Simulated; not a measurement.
# Sc4Mn8, r2SCAN: a self-consistent calculation at fixed positions

Program: an electronic-structure code (development build), plane waves with its own PAW datasets. The cell is disordered. It was generated, and needn't be a real material.

## Input

Lengths are in Å, energies in eV and positions fractional. Keys for the starting density, mixing and convergence are left out.

```yaml
crystal:
  lattice:
    - [6.080375, -1.072984, 0.737235]
    - [-0.753113, 5.698769, -0.815667]
    - [0.404961, -0.196791, 6.076101]
  atoms:
    - { symbol: Sc, position: [0.901821, 0.677051, 0.844056] }
    - { symbol: Sc, position: [0.438174, 0.653211, 0.98721] }
    - { symbol: Sc, position: [0.380161, 0.103226, 0.214672] }
    - { symbol: Sc, position: [0.704928, 0.364386, 0.491008] }
    - { symbol: Mn, position: [0.896546, 0.012505, 0.601414] }
    - { symbol: Mn, position: [0.246793, 0.800145, 0.516175] }
    - { symbol: Mn, position: [0.959779, 0.729269, 0.264305] }
    - { symbol: Mn, position: [0.183927, 0.414649, 0.655438] }
    - { symbol: Mn, position: [0.78312, 0.017064, 0.166371] }
    - { symbol: Mn, position: [0.516332, 0.040608, 0.777835] }
    - { symbol: Mn, position: [0.117393, 0.393577, 0.268863] }
    - { symbol: Mn, position: [0.147834, 0.129587, 0.910127] }
kpoints:
  mp_grid: { grid: [3, 4, 3], shift: [0.0, 0.5, 0.0] }
magnetization:
  spin_polarized: false
scf:
  occupations: { method: fermi_dirac }
  lower_state_search: "off"
hamiltonian:
  pseudopotentials: { kind: paw }
  xc: r2scan
basis:
  ecutwfc: 500
```

## Result

- Free energy: -39781.2235 eV per cell, -3315.1020 eV per atom (its zero depends on the PAW datasets)
- Energy extrapolated to zero smearing: -39780.9245 eV per cell
- Valence electrons: 164
- k-points at the start of the run: 18
- Spin: not polarised

Electrons near each atom are the smooth valence density's integral over a sphere (radii in Å: Sc 1.40, Mn 1.40). The spheres may overlap, only waves up to 11 Å⁻¹ are summed, and the values aren't ionic charges.

| Atom | Electrons |
|---|---|
| Sc 1 | 9.83 |
| Sc 2 | 9.65 |
| Sc 3 | 9.82 |
| Sc 4 | 9.72 |
| Mn 5 | 14.55 |
| Mn 6 | 14.60 |
| Mn 7 | 14.66 |
| Mn 8 | 14.62 |
| Mn 9 | 14.58 |
| Mn 10 | 14.55 |
| Mn 11 | 14.76 |
| Mn 12 | 14.77 |

Long-wave Fourier components of the smooth valence density, as its integral over the cell times exp(-iG·r), in electrons:

| h k l | d, Å | Re | Im |
|---|---|---|---|
| 0 0 1 | 5.932 | -6.92 | 1.43 |
| 1 0 0 | 5.846 | 26.7 | -15.2 |
| 0 1 0 | 5.468 | 21.2 | -1.44 |
| 1 -1 0 | 4.733 | -3.07 | 10.7 |
| 1 0 1 | 4.495 | -3.76 | -8.93 |
| 0 1 -1 | 4.310 | 4.85 | -7.36 |
| 1 -1 1 | 4.193 | 15.1 | 5.48 |
| 1 0 -1 | 3.897 | -17.0 | 12.3 |
| 0 1 1 | 3.783 | 13.2 | 5.32 |
| 1 1 0 | 3.519 | -14.5 | 20.2 |
| 1 -1 -1 | 3.347 | 19.8 | 0.68 |
| 1 1 1 | 3.028 | -7.55 | -6.43 |
| 1 1 -1 | 3.024 | -26.9 | -9.82 |
| 0 0 2 | 2.966 | -17.0 | -8.56 |

This state isn't known to be the ground state.
